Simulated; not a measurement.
# O7Hf4Te, RPBE with spin-orbit coupling: a self-consistent calculation at fixed positions

Program: an electronic-structure code (development build), plane waves with its own PAW datasets. The cell is a known structure type with other elements put in, at an estimated volume. It was generated, and needn't be a real material.

## Input

Lengths are in Å, energies in eV and positions fractional. Keys for the starting density, mixing and convergence are left out.

```yaml
crystal:
  lattice:
    - [0.0, 4.268712, 4.268712]
    - [4.268712, 0.0, 4.268712]
    - [4.268712, 4.268712, 0.0]
  atoms:
    - { symbol: O, position: [0.75, 0.75, 0.75] }
    - { symbol: O, position: [0.7468, 0.2532, 0.2532] }
    - { symbol: O, position: [0.7468, 0.2532, 0.7468] }
    - { symbol: O, position: [0.2532, 0.7468, 0.7468] }
    - { symbol: O, position: [0.2532, 0.7468, 0.2532] }
    - { symbol: O, position: [0.7468, 0.7468, 0.2532] }
    - { symbol: O, position: [0.2532, 0.2532, 0.7468] }
    - { symbol: Hf, position: [0.627, 0.627, 0.627] }
    - { symbol: Hf, position: [0.119, 0.627, 0.627] }
    - { symbol: Hf, position: [0.627, 0.627, 0.119] }
    - { symbol: Hf, position: [0.627, 0.119, 0.627] }
    - { symbol: Te, position: [0.0, 0.0, 0.0] }
kpoints:
  mp_grid: { grid: [4, 4, 4], shift: [0.0, 0.0, 0.0] }
magnetization:
  noncollinear: true
  spin_orbit: true
scf:
  occupations: { method: gaussian, width: 0.2076 }
hamiltonian:
  pseudopotentials: { kind: paw_fr }
  xc: rpbe
basis:
  ecutwfc: 420
```

## Result

- Free energy: -73975.3174 eV per cell, -6164.6098 eV per atom (its zero depends on the PAW datasets)
- Energy extrapolated to zero smearing: -73975.2602 eV per cell
- Valence electrons: 162
- k-points at the start of the run: 8
- Spin: spinor wavefunctions, with every site's spin moment under 0.01 μB

Electrons near each atom are the smooth valence density's integral over a sphere (radii in Å: O 0.95, Hf 1.40, Te 1.40). The spheres may overlap, only waves up to 11 Å⁻¹ are summed, and the values aren't ionic charges.

| Atom | Electrons |
|---|---|
| O 1 | 6.47 |
| O 2 | 6.01 |
| O 3 | 6.01 |
| O 4 | 6.01 |
| O 5 | 6.01 |
| O 6 | 6.01 |
| O 7 | 6.01 |
| Hf 8 | 25.99 |
| Hf 9 | 25.99 |
| Hf 10 | 25.99 |
| Hf 11 | 25.99 |
| Te 12 | 14.35 |

Long-wave Fourier components of the smooth valence density, as its integral over the cell times exp(-iG·r), in electrons:

| h k l | d, Å | Re | Im |
|---|---|---|---|
| 0 0 1 | 4.929 | -18.0 | 37.6 |
| 0 1 0 | 4.929 | -18.0 | 37.6 |
| 1 0 0 | 4.929 | -18.0 | 37.6 |
| 1 1 1 | 4.929 | -18.0 | -37.6 |
| 0 1 1 | 4.269 | 15.1 | 0.00 |
| 1 0 1 | 4.269 | 15.1 | 0.00 |
| 1 1 0 | 4.269 | 15.1 | 0.00 |
| 0 1 -1 | 3.018 | 5.16 | 0.00 |
| 1 0 -1 | 3.018 | 5.16 | 0.00 |
| 1 1 2 | 3.018 | 5.16 | 0.00 |
| 1 -1 0 | 3.018 | 5.16 | 0.00 |
| 1 2 1 | 3.018 | 5.16 | 0.00 |
| 2 1 1 | 3.018 | 5.16 | 0.00 |
| 0 1 2 | 2.574 | 30.5 | 17.8 |

This state isn't known to be the ground state.
